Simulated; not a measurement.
# Dy2Ga2H2P2, PBE +U: a self-consistent calculation at fixed positions

Program: an electronic-structure code (development build), plane waves with its own PAW datasets. The cell is a known structure type with other elements put in, at an estimated volume. It was generated, and needn't be a real material.

## Input

Lengths are in Å, energies in eV and positions fractional. Keys for the starting density, mixing and convergence are left out.

```yaml
crystal:
  lattice:
    - [4.18601713, 7.25039131, 0.0]
    - [-2.09300856, 3.62519565, 0.0]
    - [0.0, 0.0, 5.00001171]
  atoms:
    - { symbol: Dy, position: [0.0, 0.0, 0.0] }
    - { symbol: Dy, position: [0.5, 0.0, 0.0] }
    - { symbol: Ga, position: [0.33335, 0.6666, 0.5494] }
    - { symbol: Ga, position: [0.83335, 0.6666, 0.5494] }
    - { symbol: H, position: [0.33335, 0.6666, 0.9031] }
    - { symbol: H, position: [0.83335, 0.6666, 0.9031] }
    - { symbol: P, position: [0.16665, 0.3334, 0.4444] }
    - { symbol: P, position: [0.66665, 0.3334, 0.4444] }
kpoints:
  mp_grid: { grid: [3, 5, 4], shift: [0.5, 0.0, 0.5] }
magnetization:
  spin_polarized: true
scf:
  occupations: { method: fermi_dirac }
hamiltonian:
  pseudopotentials: { kind: paw }
  xc: pbe
  hubbard:
    projectors: all-electron-ortho-atomic
    sites: [{ species: Dy, l: f, u_eff: 3.59 }]
basis:
  ecutwfc: 420
```

## Result

- Free energy: -30322.0869 eV per cell, -3790.2609 eV per atom (its zero depends on the PAW datasets)
- Energy extrapolated to zero smearing: -30322.0161 eV per cell
- Valence electrons: 78
- k-points at the start of the run: 30
- Spin: collinear
- Total spin moment of the cell: about 8.4 μB

Electrons near each atom are the smooth valence density's integral over a sphere (radii in Å: Dy 1.40, Ga 1.40, H 0.66, P 1.39). The spheres may overlap, only waves up to 11 Å⁻¹ are summed, and the values aren't ionic charges. The spin moments are the program's own, from other spheres that don't overlap.

| Atom | Electrons | Spin moment, μB |
|---|---|---|
| Dy 1 | 17.82 | 4.09 |
| Dy 2 | 17.82 | 4.09 |
| Ga 3 | 12.18 | 0.00 |
| Ga 4 | 12.18 | 0.00 |
| H 5 | 0.67 | 0.00 |
| H 6 | 0.67 | 0.00 |
| P 7 | 4.47 | 0.00 |
| P 8 | 4.47 | 0.00 |

Long-wave Fourier components of the smooth valence density, as its integral over the cell times exp(-iG·r), in electrons:

| h k l | d, Å | Re | Im |
|---|---|---|---|
| 0 0 1 | 5.000 | 6.38 | 5.34 |
| 2 0 0 | 3.625 | 15.3 | 14.2 |
| 0 1 0 | 3.625 | 15.3 | 14.2 |
| 2 1 0 | 3.625 | 15.3 | -14.2 |
| 2 0 1 | 2.935 | 28.2 | -13.5 |
| 2 0 -1 | 2.935 | 41.0 | -8.47 |
| 0 1 1 | 2.935 | 28.2 | -13.5 |
| 0 1 -1 | 2.935 | 41.0 | -8.47 |
| 2 1 1 | 2.935 | 41.0 | 8.48 |
| 2 1 -1 | 2.935 | 28.2 | 13.5 |
| 0 0 2 | 2.500 | 37.4 | -7.04 |
| 2 -1 0 | 2.093 | 34.8 | -0.01 |
| 4 1 0 | 2.093 | 34.8 | 0.00 |
| 2 2 0 | 2.093 | 34.8 | 0.01 |

This state isn't known to be the ground state. An open f shell has many self-consistent states, and a run often ends in a higher one.
